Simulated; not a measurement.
# Bi2C2O8, a composed functional: a self-consistent calculation at fixed positions

Program: an electronic-structure code (development build), plane waves with its own PAW datasets. The cell is a known structure type with other elements put in, at an estimated volume. It was generated, and needn't be a real material.

## Input

Lengths are in Å, energies in eV and positions fractional. Keys for the starting density, mixing and convergence are left out.

```yaml
crystal:
  lattice:
    - [0.0, 4.722986, 0.0]
    - [4.722986, 0.0, 0.0]
    - [2.361493, 2.361493, -5.438872]
  atoms:
    - { symbol: Bi, position: [0.5, 0.5, 0.0] }
    - { symbol: Bi, position: [0.25, 0.75, 0.5] }
    - { symbol: C, position: [0.0, 0.0, 0.0] }
    - { symbol: C, position: [0.75, 0.25, 0.5] }
    - { symbol: O, position: [0.229, 0.293, 0.84] }
    - { symbol: O, position: [0.043, 0.181, 0.34] }
    - { symbol: O, position: [0.931, 0.867, 0.84] }
    - { symbol: O, position: [0.617, 0.479, 0.34] }
    - { symbol: O, position: [0.521, 0.957, 0.66] }
    - { symbol: O, position: [0.707, 0.069, 0.16] }
    - { symbol: O, position: [0.819, 0.383, 0.66] }
    - { symbol: O, position: [0.133, 0.771, 0.16] }
kpoints:
  mp_grid: { grid: [4, 4, 4], shift: [0.0, 0.0, 0.5] }
magnetization:
  spin_polarized: false
scf:
  occupations: { method: fermi_dirac }
  lower_state_search: "off"
hamiltonian:
  pseudopotentials: { kind: paw }
  xc: { exchange: r2scan, correlation: pbe }
basis:
  ecutwfc: 500
```

## Result

- Free energy: -29858.6864 eV per cell, -2488.2239 eV per atom (its zero depends on the PAW datasets)
- Energy extrapolated to zero smearing: -29858.6138 eV per cell
- Valence electrons: 86
- k-points at the start of the run: 12
- Spin: not polarised

Electrons near each atom are the smooth valence density's integral over a sphere (radii in Å: Bi 1.40, C 1.06, O 0.95). The spheres may overlap, only waves up to 11 Å⁻¹ are summed, and the values aren't ionic charges.

| Atom | Electrons |
|---|---|
| Bi 1 | 12.58 |
| Bi 2 | 12.58 |
| C 3 | 4.43 |
| C 4 | 4.43 |
| O 5 | 5.76 |
| O 6 | 5.76 |
| O 7 | 5.76 |
| O 8 | 5.76 |
| O 9 | 5.76 |
| O 10 | 5.76 |
| O 11 | 5.76 |
| O 12 | 5.76 |

Long-wave Fourier components of the smooth valence density, as its integral over the cell times exp(-iG·r), in electrons:

| h k l | d, Å | Re | Im |
|---|---|---|---|
| 0 1 0 | 4.332 | -1.96 | 1.96 |
| 0 1 1 | 4.332 | -1.96 | -1.96 |
| 1 0 0 | 4.332 | -1.96 | -1.96 |
| 1 0 1 | 4.332 | -1.96 | 1.96 |
| 0 1 2 | 2.876 | -2.13 | 2.13 |
| 0 1 -1 | 2.876 | -2.13 | -2.13 |
| 1 0 2 | 2.876 | -2.13 | -2.13 |
| 1 0 -1 | 2.876 | -2.13 | 2.13 |
| 1 1 0 | 2.846 | 20.7 | 0.00 |
| 1 1 2 | 2.846 | 20.7 | 0.00 |
| 1 -1 1 | 2.846 | 20.7 | 0.00 |
| 1 -1 -1 | 2.846 | 20.7 | 0.00 |
| 0 0 2 | 2.719 | 3.23 | 0.00 |
| 0 2 1 | 2.361 | -3.11 | 0.00 |

This state isn't known to be the ground state.
